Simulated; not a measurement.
# NiAgTe2, a composed functional: a self-consistent calculation at fixed positions

Program: an electronic-structure code (development build), plane waves with its own PAW datasets. The cell is a known structure type with other elements put in, then strained and with its atoms displaced. It was generated, and needn't be a real material.

## Input

Lengths are in Å, energies in eV and positions fractional. Keys for the starting density, mixing and convergence are left out.

```yaml
crystal:
  lattice:
    - [3.582418, -0.016303, -0.061926]
    - [-1.805327, 3.271773, -0.035547]
    - [-0.11961, -2.335754, 7.995314]
  atoms:
    - { symbol: Ni, position: [0.49706, 0.965987, 0.508306] }
    - { symbol: Ag, position: [0.998862, 0.012193, 0.000867] }
    - { symbol: Te, position: [0.053278, 0.166543, 0.358463] }
    - { symbol: Te, position: [0.928432, 0.804377, 0.682836] }
kpoints:
  mp_grid: { grid: [6, 6, 3], shift: [0.0, 0.0, 0.0] }
magnetization:
  spin_polarized: true
scf:
  occupations: { method: fermi_dirac }
hamiltonian:
  pseudopotentials: { kind: paw }
  xc:
    exchange: { pbe: { weight: 1.0, kappa: 0.786, mu: 0.2311 } }
    correlation: { pbe: 1.0 }
basis:
  ecutwfc: 420
```

## Result

- Free energy: -27422.1618 eV per cell, -6855.5405 eV per atom (its zero depends on the PAW datasets)
- Energy extrapolated to zero smearing: -27422.1207 eV per cell
- Valence electrons: 69
- k-points at the start of the run: 56
- Spin: collinear, with every site's spin moment under 0.01 μB

Electrons near each atom are the smooth valence density's integral over a sphere (radii in Å: Ni 1.38, Ag 1.40, Te 1.40). The spheres may overlap, only waves up to 11 Å⁻¹ are summed, and the values aren't ionic charges.

| Atom | Electrons |
|---|---|
| Ni 1 | 18.28 |
| Ag 2 | 17.97 |
| Te 3 | 14.29 |
| Te 4 | 14.27 |

Long-wave Fourier components of the smooth valence density, as its integral over the cell times exp(-iG·r), in electrons:

| h k l | d, Å | Re | Im |
|---|---|---|---|
| 0 0 1 | 7.943 | -14.5 | 2.78 |
| 0 0 2 | 3.971 | 20.0 | 0.92 |
| 0 1 -1 | 3.249 | 10.4 | -2.23 |
| 1 -1 0 | 3.129 | 13.6 | 3.31 |
| 0 1 0 | 3.114 | 34.5 | 2.71 |
| 1 0 0 | 3.080 | 16.7 | 0.86 |
| 1 0 -1 | 3.061 | 23.6 | 0.56 |
| 1 -1 1 | 3.040 | 29.6 | -2.97 |
| 0 1 -2 | 2.911 | 7.95 | -2.89 |
| 1 -1 -1 | 2.798 | 8.08 | -2.46 |
| 1 0 1 | 2.714 | 10.8 | 0.59 |
| 1 0 -2 | 2.675 | -13.3 | -5.33 |
| 0 0 3 | 2.647 | 14.1 | -4.45 |
| 0 1 1 | 2.642 | -17.7 | -2.35 |

This state isn't known to be the ground state.
